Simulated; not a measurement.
# Rh8Sn4V4, PBE: a self-consistent calculation at fixed positions

Program: an electronic-structure code (development build), plane waves with its own PAW datasets. The cell is strained, with displaced atoms. It was generated, and needn't be a real material.

## Input

Lengths are in Å, energies in eV and positions fractional. Keys for the starting density, mixing and convergence are left out.

```yaml
crystal:
  lattice:
    - [5.817661, 4.3e-05, -0.013886]
    - [4.3e-05, 5.737829, 0.018303]
    - [-0.017623, 0.023228, 7.36023]
  atoms:
    - { symbol: Rh, position: [0.976895, 0.510042, 0.005498] }
    - { symbol: Rh, position: [0.005358, 0.480981, 0.485613] }
    - { symbol: Rh, position: [0.528426, 0.991038, 0.007508] }
    - { symbol: Rh, position: [0.47229, 0.001733, 0.478048] }
    - { symbol: Sn, position: [0.229588, 0.285027, 0.258389] }
    - { symbol: Sn, position: [0.252583, 0.753945, 0.725784] }
    - { symbol: Sn, position: [0.729808, 0.756128, 0.266316] }
    - { symbol: Sn, position: [0.74561, 0.240488, 0.745185] }
    - { symbol: V, position: [0.256586, 0.256373, 0.756633] }
    - { symbol: V, position: [0.251169, 0.752632, 0.259842] }
    - { symbol: V, position: [0.75855, 0.750909, 0.752311] }
    - { symbol: V, position: [0.729828, 0.250038, 0.229905] }
    - { symbol: Rh, position: [0.986926, 0.001136, 0.007058] }
    - { symbol: Rh, position: [0.508236, 0.510956, 0.499768] }
    - { symbol: Rh, position: [0.526171, 0.485993, 0.970197] }
    - { symbol: Rh, position: [0.020984, 0.973843, 0.489867] }
kpoints:
  mp_grid: { grid: [3, 3, 3], shift: [0.5, 0.0, 0.5] }
magnetization:
  spin_polarized: false
scf:
  occupations: { method: gaussian, width: 0.0136 }
  lower_state_search: "off"
hamiltonian:
  pseudopotentials: { kind: paw }
  xc: pbe
basis:
  ecutwfc: 420
```

## Result

- Free energy: -86973.4947 eV per cell, -5435.8434 eV per atom (its zero depends on the PAW datasets)
- Energy extrapolated to zero smearing: -86973.4934 eV per cell
- Valence electrons: 244
- k-points at the start of the run: 14
- Spin: not polarised

Electrons near each atom are the smooth valence density's integral over a sphere (radii in Å: Rh 1.40, Sn 1.40, V 1.40). The spheres may overlap, only waves up to 11 Å⁻¹ are summed, and the values aren't ionic charges.

| Atom | Electrons |
|---|---|
| Rh 1 | 16.39 |
| Rh 2 | 16.50 |
| Rh 3 | 16.42 |
| Rh 4 | 16.53 |
| Sn 5 | 12.66 |
| Sn 6 | 12.58 |
| Sn 7 | 12.68 |
| Sn 8 | 12.58 |
| V 9 | 12.10 |
| V 10 | 12.31 |
| V 11 | 12.21 |
| V 12 | 12.27 |
| Rh 13 | 16.35 |
| Rh 14 | 16.49 |
| Rh 15 | 16.46 |
| Rh 16 | 16.50 |

Long-wave Fourier components of the smooth valence density, as its integral over the cell times exp(-iG·r), in electrons:

| h k l | d, Å | Re | Im |
|---|---|---|---|
| 0 0 1 | 7.360 | -2.87 | -3.61 |
| 1 0 0 | 5.818 | -1.53 | 4.10 |
| 0 1 0 | 5.738 | -1.33 | 2.19 |
| 1 0 -1 | 4.575 | 1.23 | 16.4 |
| 1 0 1 | 4.553 | -0.75 | 12.0 |
| 0 1 1 | 4.539 | 1.05 | -7.71 |
| 0 1 -1 | 4.511 | -0.18 | -2.62 |
| 1 1 0 | 4.085 | 0.20 | -0.97 |
| 1 -1 0 | 4.085 | -0.71 | -2.26 |
| 0 0 2 | 3.680 | 22.5 | 8.07 |
| 1 -1 -1 | 3.584 | -3.77 | -3.62 |
| 1 1 1 | 3.574 | -1.46 | 9.55 |
| 1 1 -1 | 3.570 | 0.28 | 0.17 |
| 1 -1 1 | 3.560 | 4.24 | 6.91 |

This state isn't known to be the ground state.
